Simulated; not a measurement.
# F6KCuCs2, r2SCAN: a self-consistent calculation at fixed positions

Program: an electronic-structure code (development build), plane waves with its own PAW datasets. The cell is a known structure type with other elements put in, at an estimated volume. It was generated, and needn't be a real material.

## Input

Lengths are in Å, energies in eV and positions fractional. Keys for the starting density, mixing and convergence are left out.

```yaml
crystal:
  lattice:
    - [0.0, 4.48926079, 4.48926079]
    - [4.48926079, 0.0, 4.48926079]
    - [4.48926079, 4.48926079, 0.0]
  atoms:
    - { symbol: F, position: [0.77, 0.23, 0.23] }
    - { symbol: F, position: [0.23, 0.77, 0.23] }
    - { symbol: F, position: [0.23, 0.77, 0.77] }
    - { symbol: F, position: [0.77, 0.23, 0.77] }
    - { symbol: F, position: [0.23, 0.23, 0.77] }
    - { symbol: F, position: [0.77, 0.77, 0.23] }
    - { symbol: K, position: [0.5, 0.5, 0.5] }
    - { symbol: Cu, position: [0.0, 0.0, 0.0] }
    - { symbol: Cs, position: [0.25, 0.25, 0.25] }
    - { symbol: Cs, position: [0.75, 0.75, 0.75] }
kpoints:
  mp_grid: { grid: [4, 4, 4], shift: [0.0, 0.0, 0.0] }
magnetization:
  spin_polarized: false
scf:
  occupations: { method: gaussian, width: 0.1601 }
  lower_state_search: "off"
hamiltonian:
  pseudopotentials: { kind: paw }
  xc: r2scan
basis:
  ecutwfc: 500
```

## Result

- Free energy: -24410.7757 eV per cell, -2441.0776 eV per atom (its zero depends on the PAW datasets)
- Energy extrapolated to zero smearing: -24410.6964 eV per cell
- Valence electrons: 88
- k-points at the start of the run: 8
- Spin: not polarised

Electrons near each atom are the smooth valence density's integral over a sphere (radii in Å: F 0.96, K 1.40, Cu 1.40, Cs 1.40). The spheres may overlap, only waves up to 11 Å⁻¹ are summed, and the values aren't ionic charges.

| Atom | Electrons |
|---|---|
| F 1 | 6.67 |
| F 2 | 6.67 |
| F 3 | 6.67 |
| F 4 | 6.67 |
| F 5 | 6.67 |
| F 6 | 6.67 |
| K 7 | 7.98 |
| Cu 8 | 18.30 |
| Cs 9 | 6.65 |
| Cs 10 | 6.65 |

Long-wave Fourier components of the smooth valence density, as its integral over the cell times exp(-iG·r), in electrons:

| h k l | d, Å | Re | Im |
|---|---|---|---|
| 0 0 1 | 5.184 | 14.7 | 0.00 |
| 0 1 0 | 5.184 | 14.7 | 0.00 |
| 1 0 0 | 5.184 | 14.7 | 0.00 |
| 1 1 1 | 5.184 | 14.7 | 0.00 |
| 0 1 1 | 4.489 | 25.5 | 0.00 |
| 1 0 1 | 4.489 | 25.5 | 0.00 |
| 1 1 0 | 4.489 | 25.5 | 0.00 |
| 1 2 1 | 3.174 | 15.9 | 0.00 |
| 2 1 1 | 3.174 | 15.9 | 0.00 |
| 0 1 -1 | 3.174 | 15.9 | 0.00 |
| 1 0 -1 | 3.174 | 15.9 | 0.00 |
| 1 1 2 | 3.174 | 15.9 | 0.00 |
| 1 -1 0 | 3.174 | 15.9 | 0.00 |
| 0 1 2 | 2.707 | 7.80 | 0.00 |

This state isn't known to be the ground state.
